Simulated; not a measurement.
# Zr8O16, PBE +U: a self-consistent calculation at fixed positions

Program: an electronic-structure code (development build), plane waves with its own PAW datasets. The cell is a crystal's, with a point defect. It was generated, and needn't be a real material.

## Input

Lengths are in Å, energies in eV and positions fractional. Keys for the starting density, mixing and convergence are left out.

```yaml
crystal:
  lattice:
    - [0.0, 5.12009727, 5.12009727]
    - [5.12009727, 0.0, 5.12009727]
    - [5.12009727, 5.12009727, 0.0]
  atoms:
    - { symbol: Zr, position: [0.00764509, 0.00764509, 0.00764509] }
    - { symbol: Zr, position: [0.00764509, 0.00764509, 0.47706473] }
    - { symbol: Zr, position: [0.00764509, 0.47706473, 0.00764509] }
    - { symbol: Zr, position: [0.0, 0.5, 0.5] }
    - { symbol: Zr, position: [0.47706473, 0.00764509, 0.00764509] }
    - { symbol: Zr, position: [0.5, 0.0, 0.5] }
    - { symbol: Zr, position: [0.5, 0.5, 0.0] }
    - { symbol: Zr, position: [0.5, 0.5, 0.5] }
    - { symbol: O, position: [0.125, 0.125, 0.125] }
    - { symbol: O, position: [0.125, 0.125, 0.625] }
    - { symbol: O, position: [0.125, 0.625, 0.125] }
    - { symbol: O, position: [0.125, 0.625, 0.625] }
    - { symbol: O, position: [0.625, 0.125, 0.125] }
    - { symbol: O, position: [0.625, 0.125, 0.625] }
    - { symbol: O, position: [0.625, 0.625, 0.125] }
    - { symbol: O, position: [0.625, 0.625, 0.625] }
    - { symbol: O, position: [0.375, 0.375, 0.375] }
    - { symbol: O, position: [0.375, 0.375, 0.875] }
    - { symbol: O, position: [0.375, 0.875, 0.375] }
    - { symbol: O, position: [0.375, 0.875, 0.875] }
    - { symbol: O, position: [0.875, 0.375, 0.375] }
    - { symbol: O, position: [0.875, 0.375, 0.875] }
    - { symbol: O, position: [0.875, 0.875, 0.375] }
    - { symbol: O, position: [0.875, 0.875, 0.875], spin: 1.0 }
kpoints:
  mp_grid: { grid: [3, 3, 3], shift: [0.0, 0.0, 0.0] }
magnetization:
  spin_polarized: true
scf:
  occupations: { method: fermi_dirac }
hamiltonian:
  pseudopotentials: { kind: paw }
  xc: pbe
  hubbard:
    projectors: all-electron-ortho-atomic
    sites: [{ species: O, l: p, u_eff: 7.66 }]
basis:
  ecutwfc: 420
total_charge: 1
```

## Result

- Free energy: -42552.4560 eV per cell, -1773.0190 eV per atom (its zero depends on the PAW datasets)
- Energy extrapolated to zero smearing: -42552.4560 eV per cell
- Valence electrons: 191
- k-points at the start of the run: 14 (the crystal's symmetry wasn't imposed)
- Spin: collinear
- Total spin moment of the cell: about 1.0 μB

Electrons near each atom are the smooth valence density's integral over a sphere (radii in Å: Zr 1.40, O 0.95). The spheres may overlap, only waves up to 11 Å⁻¹ are summed, and the values aren't ionic charges. The spin moments are the program's own, from other spheres that don't overlap.

| Atom | Electrons | Spin moment, μB |
|---|---|---|
| Zr 1 | 9.95 | 0.00 |
| Zr 2 | 9.95 | 0.00 |
| Zr 3 | 9.95 | 0.00 |
| Zr 4 | 9.88 | 0.00 |
| Zr 5 | 9.95 | 0.00 |
| Zr 6 | 9.88 | 0.00 |
| Zr 7 | 9.88 | 0.00 |
| Zr 8 | 9.88 | 0.00 |
| O 9 | 6.01 | 0.01 |
| O 10 | 5.86 | 0.00 |
| O 11 | 5.86 | 0.00 |
| O 12 | 5.85 | 0.06 |
| O 13 | 5.85 | 0.06 |
| O 14 | 5.86 | 0.00 |
| O 15 | 5.86 | 0.00 |
| O 16 | 5.88 | 0.00 |
| O 17 | 5.88 | 0.01 |
| O 18 | 5.89 | 0.00 |
| O 19 | 5.89 | 0.00 |
| O 20 | 5.89 | 0.00 |
| O 21 | 5.89 | 0.00 |
| O 22 | 5.89 | 0.00 |
| O 23 | 5.89 | 0.00 |
| O 24 | 5.56 | 0.82 |

Long-wave Fourier components of the smooth valence density, as its integral over the cell times exp(-iG·r), in electrons:

| h k l | d, Å | Re | Im |
|---|---|---|---|
| 0 0 1 | 5.912 | -0.14 | -2.76 |
| 0 1 0 | 5.912 | -0.14 | -2.76 |
| 1 0 0 | 5.912 | -0.14 | -2.76 |
| 1 1 1 | 5.912 | 0.14 | -2.76 |
| 0 1 1 | 5.120 | 0.00 | -3.36 |
| 1 0 1 | 5.120 | 0.00 | -3.48 |
| 1 1 0 | 5.120 | 0.00 | -3.48 |
| 2 1 1 | 3.620 | 0.13 | 0.00 |
| 0 1 -1 | 3.620 | -0.13 | 0.00 |
| 0 1 2 | 3.087 | -0.15 | -0.68 |
| 0 2 1 | 3.087 | -0.15 | -0.68 |
| 1 0 2 | 3.087 | -0.05 | -0.77 |
| 1 1 -1 | 3.087 | 0.05 | -0.77 |
| 1 2 0 | 3.087 | -0.05 | -0.77 |

This state isn't known to be the ground state.
